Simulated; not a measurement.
# F6VHf, BLYP: a self-consistent calculation at fixed positions

Program: an electronic-structure code (development build), plane waves with its own PAW datasets. The cell is a slab in vacuum. It was generated, and needn't be a real material.

## Input

Lengths are in Å, energies in eV and positions fractional. Keys for the starting density, mixing and convergence are left out.

```yaml
crystal:
  lattice:
    - [5.703725, 0.0, 0.0]
    - [-2.751188, 4.93607, 0.0]
    - [0.0, 0.0, 15.52247]
  atoms:
    - { symbol: F, position: [0.214032, 0.806215, 0.033967] }
    - { symbol: F, position: [0.549299, 0.507848, 0.18794] }
    - { symbol: F, position: [0.047438, 0.491559, 0.18594] }
    - { symbol: F, position: [0.728212, 0.797399, 0.038675] }
    - { symbol: F, position: [0.222383, 0.301934, 0.03016] }
    - { symbol: F, position: [0.582396, 0.02646, 0.188269] }
    - { symbol: V, position: [0.376461, 0.651586, 0.116175] }
    - { symbol: Hf, position: [0.745615, 0.35131, 0.263712] }
kpoints:
  mp_grid: { grid: [4, 4, 1], shift: [0.0, 0.5, 0.0] }
magnetization:
  spin_polarized: false
scf:
  occupations: { method: fermi_dirac, width: 0.0892 }
  lower_state_search: "off"
hamiltonian:
  pseudopotentials: { kind: paw }
  xc: blyp
basis:
  ecutwfc: 420
```

## Result

- Free energy: -23528.7153 eV per cell, -2941.0894 eV per atom (its zero depends on the PAW datasets)
- Energy extrapolated to zero smearing: -23528.5518 eV per cell
- Valence electrons: 81
- k-points at the start of the run: 8
- Spin: not polarised

Electrons near each atom are the smooth valence density's integral over a sphere (radii in Å: F 0.96, V 1.40, Hf 1.40). The spheres may overlap, only waves up to 11 Å⁻¹ are summed, and the values aren't ionic charges.

| Atom | Electrons |
|---|---|
| F 1 | 6.53 |
| F 2 | 6.74 |
| F 3 | 6.77 |
| F 4 | 6.52 |
| F 5 | 6.50 |
| F 6 | 6.71 |
| V 7 | 12.15 |
| Hf 8 | 23.96 |

Long-wave Fourier components of the smooth valence density, as its integral over the cell times exp(-iG·r), in electrons:

| h k l | d, Å | Re | Im |
|---|---|---|---|
| 0 0 1 | 15.523 | 35.8 | -57.1 |
| 0 0 2 | 7.761 | -17.6 | -30.3 |
| 0 0 3 | 5.174 | -2.78 | 8.01 |
| 1 0 0 | 4.982 | -11.9 | 11.4 |
| 0 1 0 | 4.936 | -23.2 | -3.87 |
| 1 -1 0 | 4.895 | -18.2 | 2.07 |
| 1 0 1 | 4.744 | 12.7 | -1.83 |
| 1 0 -1 | 4.744 | -24.2 | -22.4 |
| 0 1 1 | 4.704 | -14.7 | 34.9 |
| 0 1 -1 | 4.704 | 6.99 | -8.74 |
| 1 -1 1 | 4.668 | 0.75 | 33.5 |
| 1 -1 -1 | 4.668 | 7.25 | -9.80 |
| 1 0 2 | 4.193 | -4.80 | -18.9 |
| 1 0 -2 | 4.193 | 15.3 | -38.7 |

This state isn't known to be the ground state.
